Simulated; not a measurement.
# Co4P4, a composed functional: a self-consistent calculation at fixed positions

Program: an electronic-structure code (development build), plane waves with its own PAW datasets. The cell matches entry 9008928 of the Crystallography Open Database, at 1.042 times its volume per atom.

## Input

Lengths are in Å, energies in eV and positions fractional. Keys for the starting density, mixing and convergence are left out.

```yaml
crystal:
  lattice:
    - [5.675777, 0.0, 0.0]
    - [0.0, 5.145605, 0.0]
    - [0.0, 0.0, 3.325991]
  atoms:
    - { symbol: Co, position: [0.2, 0.005, 0.25] }
    - { symbol: Co, position: [0.8, 0.995, 0.75] }
    - { symbol: Co, position: [0.7, 0.495, 0.75] }
    - { symbol: Co, position: [0.3, 0.505, 0.25] }
    - { symbol: P, position: [0.57, 0.19, 0.25] }
    - { symbol: P, position: [0.43, 0.81, 0.75] }
    - { symbol: P, position: [0.07, 0.31, 0.75] }
    - { symbol: P, position: [0.93, 0.69, 0.25] }
kpoints:
  mp_grid: { grid: [2, 2, 3], shift: [0, 0, 0] }
magnetization:
  spin_polarized: false
scf:
  occupations: { method: cold, width: 0.0291 }
hamiltonian:
  pseudopotentials: { kind: paw }
  xc: { preset: r2scan0, exx: 0.261 }
basis:
  ecutwfc: 500
```

## Result

The hybrid ran on the mesh above. Its free energy and density were then corrected to a 3×4×5 mesh, by adding the change that an r2SCAN run showed between the two meshes.

- Free energy: -23551.0091 eV per cell, -2943.8761 eV per atom (its zero depends on the PAW datasets)
- Valence electrons: 88
- k-points at the start of the run: 8
- Spin: not polarised

Electrons near each atom are the smooth valence density's integral over a sphere (radii in Å: Co 1.39, P 1.39). The spheres may overlap, only waves up to 11 Å⁻¹ are summed, and the values aren't ionic charges.

| Atom | Electrons |
|---|---|
| Co 1 | 17.35 |
| Co 2 | 17.35 |
| Co 3 | 17.35 |
| Co 4 | 17.35 |
| P 5 | 4.86 |
| P 6 | 4.86 |
| P 7 | 4.86 |
| P 8 | 4.86 |

Long-wave Fourier components of the smooth valence density, as its integral over the cell times exp(-iG·r), in electrons:

| h k l | d, Å | Re | Im |
|---|---|---|---|
| 1 1 0 | 3.812 | 13.9 | 0.00 |
| 1 -1 0 | 3.812 | 13.9 | 0.00 |
| 1 0 1 | 2.870 | -44.5 | 0.00 |
| 1 0 -1 | 2.870 | 44.5 | 0.00 |
| 2 0 0 | 2.838 | -36.2 | 0.00 |
| 0 2 0 | 2.573 | 43.0 | 0.00 |
| 1 1 1 | 2.506 | 3.10 | 0.00 |
| 1 1 -1 | 2.506 | -3.10 | 0.00 |
| 1 -1 1 | 2.506 | -3.10 | 0.00 |
| 1 -1 -1 | 2.506 | 3.10 | 0.00 |
| 2 1 0 | 2.485 | -3.64 | 0.00 |
| 2 -1 0 | 2.485 | 3.64 | 0.00 |
| 1 2 0 | 2.343 | -1.57 | 0.00 |
| 1 -2 0 | 2.343 | 1.57 | 0.00 |

This state isn't known to be the ground state.
